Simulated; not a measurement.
# BeSi, r2SCANh: a self-consistent calculation at fixed positions

Program: an electronic-structure code (development build), plane waves with its own PAW datasets. The cell is a known structure type with other elements put in, then strained and with its atoms displaced. It was generated, and needn't be a real material.

## Input

Lengths are in Å, energies in eV and positions fractional. Keys for the starting density, mixing and convergence are left out.

```yaml
crystal:
  lattice:
    - [0.006341, 2.228659, 2.224472]
    - [2.215886, 0.022592, 2.20822]
    - [2.225841, 2.222363, 0.012637]
  atoms:
    - { symbol: Be, position: [0.943829, 0.066975, 0.011038] }
    - { symbol: Si, position: [0.570485, 0.474895, 0.4552] }
kpoints:
  mp_grid: { grid: [4, 5, 4], shift: [0, 0, 0] }
magnetization:
  spin_polarized: false
scf:
  occupations: { method: fermi_dirac }
hamiltonian:
  pseudopotentials: { kind: paw }
  xc: r2scanh
basis:
  ecutwfc: 500
```

## Result

The hybrid ran on the mesh above. Its free energy and density were then corrected to a 7×7×7 mesh, by adding the change that an r2SCAN run showed between the two meshes.

- Free energy: -729.9721 eV per cell, -364.9861 eV per atom (its zero depends on the PAW datasets)
- Valence electrons: 6
- k-points at the start of the run: 42
- Spin: not polarised

Electrons near each atom are the smooth valence density's integral over a sphere (radii in Å: Be 1.31, Si 1.40). The spheres may overlap, only waves up to 11 Å⁻¹ are summed, and the values aren't ionic charges.

| Atom | Electrons |
|---|---|
| Be 1 | 2.71 |
| Si 2 | 3.71 |

Long-wave Fourier components of the smooth valence density, as its integral over the cell times exp(-iG·r), in electrons:

| h k l | d, Å | Re | Im |
|---|---|---|---|
| 1 1 1 | 2.572 | -0.21 | -0.07 |
| 1 0 0 | 2.563 | -0.17 | 0.50 |
| 0 0 1 | 2.553 | -0.17 | -0.23 |
| 0 1 0 | 2.538 | -0.23 | -0.32 |
| 0 1 1 | 2.218 | 0.26 | -0.02 |
| 1 0 1 | 2.214 | 0.36 | 0.03 |
| 1 1 0 | 2.210 | 0.37 | -0.06 |
| 2 1 1 | 1.574 | -0.24 | 0.06 |
| 1 1 2 | 1.573 | -0.32 | -0.04 |
| 1 0 -1 | 1.567 | -0.24 | 0.09 |
| 1 2 1 | 1.564 | -0.30 | 0.02 |
| 1 -1 0 | 1.561 | -0.23 | 0.05 |
| 0 1 -1 | 1.554 | -0.24 | 0.05 |
| 2 1 2 | 1.342 | 0.09 | -0.07 |

This state isn't known to be the ground state.
